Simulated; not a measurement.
# O7SrNb2Y2, PBE: a self-consistent calculation at fixed positions

Program: an electronic-structure code (development build), plane waves with its own PAW datasets. The cell is a known structure type with other elements put in, then strained and with its atoms displaced. It was generated, and needn't be a real material.

## Input

Lengths are in Å, energies in eV and positions fractional. Keys for the starting density, mixing and convergence are left out.

```yaml
crystal:
  lattice:
    - [-3.060101, 3.058145, -0.000477]
    - [3.062347, 0.000709, 9.824713]
    - [3.058796, 3.056842, 0.001323]
  atoms:
    - { symbol: O, position: [0.266429, 0.568951, 0.728546] }
    - { symbol: O, position: [0.702947, 0.418026, 0.30799] }
    - { symbol: Sr, position: [0.989165, 0.991211, 0.003228] }
    - { symbol: O, position: [0.464745, 0.006199, 0.466613] }
    - { symbol: Nb, position: [0.392185, 0.772742, 0.62067] }
    - { symbol: Nb, position: [0.616225, 0.228413, 0.390299] }
    - { symbol: "Y", position: [0.25064, 0.501336, 0.259394] }
    - { symbol: "Y", position: [0.75849, 0.496106, 0.775085] }
    - { symbol: O, position: [0.126604, 0.206813, 0.394763] }
    - { symbol: O, position: [0.395164, 0.792651, 0.131013] }
    - { symbol: O, position: [0.877396, 0.790997, 0.605179] }
    - { symbol: O, position: [0.595875, 0.206054, 0.92148] }
kpoints:
  mp_grid: { grid: [4, 2, 4], shift: [0.5, 0.5, 0.5] }
magnetization:
  spin_polarized: false
scf:
  occupations: { method: fermi_dirac }
  lower_state_search: "off"
hamiltonian:
  pseudopotentials: { kind: paw }
  xc: pbe
basis:
  ecutwfc: 420
```

## Result

- Free energy: -24328.4099 eV per cell, -2027.3675 eV per atom (its zero depends on the PAW datasets)
- Energy extrapolated to zero smearing: -24328.2844 eV per cell
- Valence electrons: 100
- k-points at the start of the run: 16
- Spin: not polarised

Electrons near each atom are the smooth valence density's integral over a sphere (radii in Å: O 0.95, Sr 1.40, Nb 1.40, Y 1.40). The spheres may overlap, only waves up to 11 Å⁻¹ are summed, and the values aren't ionic charges.

| Atom | Electrons |
|---|---|
| O 1 | 5.83 |
| O 2 | 5.87 |
| Sr 3 | 7.90 |
| O 4 | 5.57 |
| Nb 5 | 11.39 |
| Nb 6 | 11.59 |
| Y 7 | 9.24 |
| Y 8 | 9.27 |
| O 9 | 5.59 |
| O 10 | 5.60 |
| O 11 | 5.60 |
| O 12 | 5.59 |

Long-wave Fourier components of the smooth valence density, as its integral over the cell times exp(-iG·r), in electrons:

| h k l | d, Å | Re | Im |
|---|---|---|---|
| 0 1 0 | 9.824 | -5.94 | -0.29 |
| 0 2 0 | 4.912 | -2.84 | 1.02 |
| 1 -1 0 | 4.225 | -14.6 | -1.46 |
| 1 0 0 | 4.225 | -15.1 | -0.95 |
| 0 1 1 | 4.224 | -15.2 | -1.41 |
| 0 0 1 | 4.223 | -14.0 | -1.92 |
| 1 -2 0 | 3.610 | 18.4 | -1.70 |
| 0 2 1 | 3.610 | 15.8 | -0.13 |
| 1 1 0 | 3.609 | 13.6 | 0.46 |
| 0 1 -1 | 3.608 | 15.2 | 2.23 |
| 0 3 0 | 3.275 | -23.0 | -0.30 |
| 1 -1 -1 | 3.059 | 3.05 | -0.24 |
| 1 0 1 | 3.058 | 2.75 | 4.01 |
| 1 -2 -1 | 2.922 | 7.50 | -0.39 |

This state isn't known to be the ground state.
